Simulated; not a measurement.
# SnLiAlPd, PBE: a self-consistent calculation at fixed positions

Program: an electronic-structure code (development build), plane waves with its own PAW datasets. The cell is a known structure type with other elements put in, then strained and with its atoms displaced. It was generated, and needn't be a real material.

## Input

Lengths are in Å, energies in eV and positions fractional. Keys for the starting density, mixing and convergence are left out.

```yaml
crystal:
  lattice:
    - [-0.028339, 3.170598, 3.19728]
    - [3.151891, -0.082607, 3.251548]
    - [3.122425, 3.1954, -0.053141]
  atoms:
    - { symbol: Sn, position: [0.978166, 0.054404, 0.001214] }
    - { symbol: Li, position: [0.628122, 0.7433, 0.787337] }
    - { symbol: Al, position: [0.559105, 0.4506, 0.56483] }
    - { symbol: Pd, position: [0.260891, 0.159484, 0.240171] }
kpoints:
  mp_grid: { grid: [5, 5, 5], shift: [0.5, 0.5, 0.5] }
magnetization:
  spin_polarized: false
scf:
  occupations: { method: fermi_dirac }
  lower_state_search: "off"
hamiltonian:
  pseudopotentials: { kind: paw }
  xc: pbe
basis:
  ecutwfc: 420
```

## Result

- Free energy: -13739.3643 eV per cell, -3434.8411 eV per atom (its zero depends on the PAW datasets)
- Energy extrapolated to zero smearing: -13739.3424 eV per cell
- Valence electrons: 38
- k-points at the start of the run: 63
- Spin: not polarised

Electrons near each atom are the smooth valence density's integral over a sphere (radii in Å: Sn 1.40, Li 1.40, Al 1.40, Pd 1.40). The spheres may overlap, only waves up to 11 Å⁻¹ are summed, and the values aren't ionic charges.

| Atom | Electrons |
|---|---|
| Sn 1 | 12.57 |
| Li 2 | 3.18 |
| Al 3 | 2.11 |
| Pd 4 | 17.58 |

Long-wave Fourier components of the smooth valence density, as its integral over the cell times exp(-iG·r), in electrons:

| h k l | d, Å | Re | Im |
|---|---|---|---|
| 0 1 0 | 3.767 | 15.4 | -12.8 |
| 0 0 1 | 3.721 | 10.1 | -11.1 |
| 1 0 0 | 3.686 | 6.16 | -10.2 |
| 1 1 1 | 3.642 | 2.45 | 7.98 |
| 1 1 0 | 3.250 | -2.98 | -9.23 |
| 1 0 1 | 3.223 | -4.97 | -0.32 |
| 0 1 1 | 3.151 | -3.05 | -9.76 |
| 0 1 -1 | 2.327 | 15.4 | 2.76 |
| 1 -1 0 | 2.274 | 13.6 | -1.37 |
| 1 0 -1 | 2.262 | 15.4 | 1.06 |
| 1 2 1 | 2.262 | 10.1 | 5.57 |
| 2 1 1 | 2.251 | 13.9 | 5.20 |
| 1 1 2 | 2.233 | 14.1 | 4.28 |
| 1 2 0 | 1.974 | -0.73 | -0.20 |

This state isn't known to be the ground state.
